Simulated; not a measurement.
# Os3Pd, a composed functional: a self-consistent calculation at fixed positions

Program: an electronic-structure code (development build), plane waves with its own PAW datasets. The cell is a known structure type with other elements put in, at an estimated volume. It was generated, and needn't be a real material.

## Input

Lengths are in Å, energies in eV and positions fractional. Keys for the starting density, mixing and convergence are left out.

```yaml
crystal:
  lattice:
    - [4.00422951, 0.0, 0.0]
    - [0.0, 4.00422951, 0.0]
    - [0.0, 0.0, 4.00422951]
  atoms:
    - { symbol: Os, position: [0.0, 0.5, 0.5] }
    - { symbol: Os, position: [0.5, 0.0, 0.5] }
    - { symbol: Os, position: [0.5, 0.5, 0.0] }
    - { symbol: Pd, position: [0.0, 0.0, 0.0] }
kpoints:
  mp_grid: { grid: [5, 5, 5], shift: [0.5, 0.5, 0.5] }
magnetization:
  spin_polarized: false
scf:
  occupations: { method: fermi_dirac }
  lower_state_search: "off"
hamiltonian:
  pseudopotentials: { kind: paw }
  xc:
    exchange: { pbe: { weight: 1.0, kappa: 0.995, mu: 0.1423 } }
    correlation: { pbe: { weight: 1.0, beta: 0.0567 } }
basis:
  ecutwfc: 420
```

## Result

- Free energy: -40740.7668 eV per cell, -10185.1917 eV per atom (its zero depends on the PAW datasets)
- Energy extrapolated to zero smearing: -40740.6935 eV per cell
- Valence electrons: 66
- k-points at the start of the run: 10
- Spin: not polarised

Electrons near each atom are the smooth valence density's integral over a sphere (radii in Å: Os 1.40, Pd 1.40). The spheres may overlap, only waves up to 11 Å⁻¹ are summed, and the values aren't ionic charges.

| Atom | Electrons |
|---|---|
| Os 1 | 14.68 |
| Os 2 | 14.68 |
| Os 3 | 14.68 |
| Pd 4 | 17.41 |

Long-wave Fourier components of the smooth valence density, as its integral over the cell times exp(-iG·r), in electrons:

| h k l | d, Å | Re | Im |
|---|---|---|---|
| 0 0 1 | 4.004 | 2.46 | 0.00 |
| 0 1 0 | 4.004 | 2.46 | 0.00 |
| 1 0 0 | 4.004 | 2.46 | 0.00 |
| 0 1 1 | 2.831 | 2.58 | 0.00 |
| 0 1 -1 | 2.831 | 2.58 | 0.00 |
| 1 0 1 | 2.831 | 2.58 | 0.00 |
| 1 0 -1 | 2.831 | 2.58 | 0.00 |
| 1 1 0 | 2.831 | 2.58 | 0.00 |
| 1 -1 0 | 2.831 | 2.58 | 0.00 |
| 1 1 1 | 2.312 | 28.2 | 0.00 |
| 1 1 -1 | 2.312 | 28.2 | 0.00 |
| 1 -1 1 | 2.312 | 28.2 | 0.00 |
| 1 -1 -1 | 2.312 | 28.2 | 0.00 |
| 0 0 2 | 2.002 | 22.6 | 0.00 |

This state isn't known to be the ground state.
